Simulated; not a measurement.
# Ag4Na2, PBE0: a self-consistent calculation at fixed positions

Program: an electronic-structure code (development build), plane waves with its own PAW datasets. The cell is a known structure type with other elements put in, at an estimated volume, with no exact symmetry. It was generated, and needn't be a real material.

## Input

Lengths are in Å, energies in eV and positions fractional. Keys for the starting density, mixing and convergence are left out.

```yaml
crystal:
  lattice:
    - [0.00985802, 4.04440929, 4.13529832]
    - [4.01200958, 0.01977044, 4.12538489]
    - [4.04919425, 4.07168154, -0.01741423]
  atoms:
    - { symbol: Ag, position: [0.634711, 0.61987, 0.641803] }
    - { symbol: Ag, position: [0.121851, 0.635423, 0.631639] }
    - { symbol: Ag, position: [0.604082, 0.648354, 0.100516] }
    - { symbol: Ag, position: [0.644237, 0.056238, 0.67374] }
    - { symbol: Na, position: [0.983667, 0.030296, 0.954232] }
    - { symbol: Na, position: [0.226762, 0.271262, 0.237358] }
kpoints:
  mp_grid: { grid: [2, 2, 2], shift: [0, 0, 0] }
magnetization:
  spin_polarized: false
scf:
  occupations: { method: fermi_dirac }
hamiltonian:
  pseudopotentials: { kind: paw }
  xc: pbe0
basis:
  ecutwfc: 420
```

## Result

The hybrid ran on the mesh above. Its free energy and density were then corrected to a 4×4×4 mesh, by adding the change that a PBE run showed between the two meshes.

- Free energy: -33345.5574 eV per cell, -5557.5929 eV per atom (its zero depends on the PAW datasets)
- Valence electrons: 94
- k-points at the start of the run: 8
- Spin: not polarised

Electrons near each atom are the smooth valence density's integral over a sphere (radii in Å: Ag 1.40, Na 1.40). The spheres may overlap, only waves up to 11 Å⁻¹ are summed, and the values aren't ionic charges.

| Atom | Electrons |
|---|---|
| Ag 1 | 18.08 |
| Ag 2 | 18.08 |
| Ag 3 | 18.14 |
| Ag 4 | 18.20 |
| Na 5 | 8.27 |
| Na 6 | 8.25 |

Long-wave Fourier components of the smooth valence density, as its integral over the cell times exp(-iG·r), in electrons:

| h k l | d, Å | Re | Im |
|---|---|---|---|
| 0 0 1 | 4.731 | -7.28 | 23.4 |
| 1 1 1 | 4.705 | -13.5 | -15.4 |
| 1 0 0 | 4.689 | -12.7 | 16.2 |
| 0 1 0 | 4.673 | -10.1 | 21.1 |
| 1 1 0 | 4.139 | -4.66 | -1.48 |
| 1 0 1 | 4.048 | -13.1 | 2.07 |
| 0 1 1 | 4.025 | -4.72 | 1.14 |
| 0 1 -1 | 2.897 | 15.8 | -7.64 |
| 1 0 -1 | 2.895 | 12.8 | 1.60 |
| 2 1 1 | 2.891 | 12.3 | 8.56 |
| 1 2 1 | 2.876 | 14.1 | -6.11 |
| 1 1 2 | 2.871 | 12.4 | -1.67 |
| 1 -1 0 | 2.838 | 13.8 | 11.2 |
| 1 1 -1 | 2.493 | 21.6 | -19.6 |

This state isn't known to be the ground state.
